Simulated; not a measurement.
# Cu4BaAs2, PBE: a self-consistent calculation at fixed positions

Program: an electronic-structure code (development build), plane waves with its own PAW datasets. The cell matches entry 1521018 of the Crystallography Open Database, at 1.011 times its volume per atom.

## Input

Lengths are in Å, energies in eV and positions fractional. Keys for the starting density, mixing and convergence are left out.

```yaml
crystal:
  lattice:
    - [2.124562, 3.679848, 0.0]
    - [-2.124562, 3.679848, 0.0]
    - [0.0, -2.453232, 8.187473]
  atoms:
    - { symbol: Cu, position: [0.1438, 0.1438, 0.4314] }
    - { symbol: Cu, position: [0.8562, 0.8562, 0.5686] }
    - { symbol: Cu, position: [0.4423, 0.4423, 0.3269] }
    - { symbol: Cu, position: [0.5577, 0.5577, 0.6731] }
    - { symbol: Ba, position: [0.0, 0.0, 0.0] }
    - { symbol: As, position: [0.2436, 0.2436, 0.7308] }
    - { symbol: As, position: [0.7564, 0.7564, 0.2692] }
kpoints:
  mp_grid: { grid: [5, 5, 3], shift: [0.5, 0.5, 0.0] }
magnetization:
  spin_polarized: false
scf:
  occupations: { method: cold, width: 0.0204 }
  lower_state_search: "off"
hamiltonian:
  pseudopotentials: { kind: paw }
  xc: pbe
basis:
  ecutwfc: 420
```

## Result

- Free energy: -42164.9026 eV per cell, -6023.5575 eV per atom (its zero depends on the PAW datasets)
- Energy extrapolated to zero smearing: -42164.9025 eV per cell
- Valence electrons: 116
- k-points at the start of the run: 24
- Spin: not polarised

Electrons near each atom are the smooth valence density's integral over a sphere (radii in Å: Cu 1.40, Ba 1.40, As 1.40). The spheres may overlap, only waves up to 11 Å⁻¹ are summed, and the values aren't ionic charges.

| Atom | Electrons |
|---|---|
| Cu 1 | 18.63 |
| Cu 2 | 18.63 |
| Cu 3 | 18.66 |
| Cu 4 | 18.66 |
| Ba 5 | 7.42 |
| As 6 | 14.24 |
| As 7 | 14.24 |

Long-wave Fourier components of the smooth valence density, as its integral over the cell times exp(-iG·r), in electrons:

| h k l | d, Å | Re | Im |
|---|---|---|---|
| 0 0 1 | 8.188 | -45.0 | 0.00 |
| 0 0 2 | 4.094 | -15.2 | 0.00 |
| 0 1 0 | 3.639 | -4.39 | 0.00 |
| 1 0 0 | 3.639 | -4.39 | 0.00 |
| 1 1 -1 | 3.639 | -4.39 | 0.00 |
| 0 1 -1 | 3.525 | -1.68 | 0.00 |
| 1 0 -1 | 3.525 | -1.68 | 0.00 |
| 1 1 0 | 3.525 | -1.67 | 0.00 |
| 0 1 1 | 3.156 | 1.36 | 0.00 |
| 1 0 1 | 3.156 | 1.36 | 0.00 |
| 1 1 -2 | 3.156 | 1.33 | 0.00 |
| 0 1 -2 | 2.945 | 8.54 | 0.00 |
| 1 0 -2 | 2.945 | 8.54 | 0.00 |
| 1 1 1 | 2.945 | 8.54 | 0.00 |

This state isn't known to be the ground state.
